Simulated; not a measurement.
# As3Sn4, PBE: a self-consistent calculation at fixed positions

Program: an electronic-structure code (development build), plane waves with its own PAW datasets. The cell is a crystal's, with a point defect. It was generated, and needn't be a real material.

## Input

Lengths are in Å, energies in eV and positions fractional. Keys for the starting density, mixing and convergence are left out.

```yaml
crystal:
  lattice:
    - [0.722035, -4.080928, 0.014518]
    - [-0.016835, 2.108796, -3.557209]
    - [12.30112, -0.110545, -0.006542]
  atoms:
    - { symbol: As, position: [0.994513, 0.979196, 0.011211] }
    - { symbol: As, position: [0.748623, 0.896431, 0.428543] }
    - { symbol: Sn, position: [0.236811, 0.136498, 0.610216] }
    - { symbol: Sn, position: [0.452642, 0.608058, 0.849894] }
    - { symbol: Sn, position: [0.612524, 0.269374, 0.149834] }
    - { symbol: As, position: [0.126501, 0.52059, 0.289404] }
    - { symbol: Sn, position: [0.865236, 0.417993, 0.72312] }
kpoints:
  mp_grid: { grid: [5, 5, 2], shift: [0.5, 0.5, 0.0] }
magnetization:
  spin_polarized: false
scf:
  occupations: { method: fermi_dirac, width: 0.0336 }
  lower_state_search: "off"
hamiltonian:
  pseudopotentials: { kind: paw }
  xc: pbe
basis:
  ecutwfc: 420
```

## Result

- Free energy: -38663.0562 eV per cell, -5523.2937 eV per atom (its zero depends on the PAW datasets)
- Energy extrapolated to zero smearing: -38663.0505 eV per cell
- Valence electrons: 101
- k-points at the start of the run: 26
- Spin: not polarised

Electrons near each atom are the smooth valence density's integral over a sphere (radii in Å: As 1.40, Sn 1.40). The spheres may overlap, only waves up to 11 Å⁻¹ are summed, and the values aren't ionic charges.

| Atom | Electrons |
|---|---|
| As 1 | 13.91 |
| As 2 | 13.68 |
| Sn 3 | 12.32 |
| Sn 4 | 12.31 |
| Sn 5 | 12.14 |
| As 6 | 13.83 |
| Sn 7 | 12.61 |

Long-wave Fourier components of the smooth valence density, as its integral over the cell times exp(-iG·r), in electrons:

| h k l | d, Å | Re | Im |
|---|---|---|---|
| 0 0 1 | 12.034 | 1.04 | 0.35 |
| 0 0 2 | 6.017 | -6.54 | -0.73 |
| 0 0 3 | 4.011 | 7.58 | -5.34 |
| 1 -1 0 | 3.570 | 7.74 | 6.06 |
| 1 0 1 | 3.562 | 1.52 | -2.88 |
| 0 1 0 | 3.550 | -1.52 | -5.37 |
| 1 -1 1 | 3.531 | 7.35 | 3.19 |
| 0 1 1 | 3.500 | -1.16 | -3.70 |
| 1 0 0 | 3.497 | 9.74 | 4.50 |
| 1 0 2 | 3.339 | 0.04 | 2.47 |
| 1 -1 -1 | 3.323 | -1.42 | -14.6 |
| 0 1 -1 | 3.316 | -3.50 | 1.98 |
| 1 -1 2 | 3.232 | 1.17 | 4.73 |
| 0 1 2 | 3.200 | 8.69 | -0.43 |

This state isn't known to be the ground state.
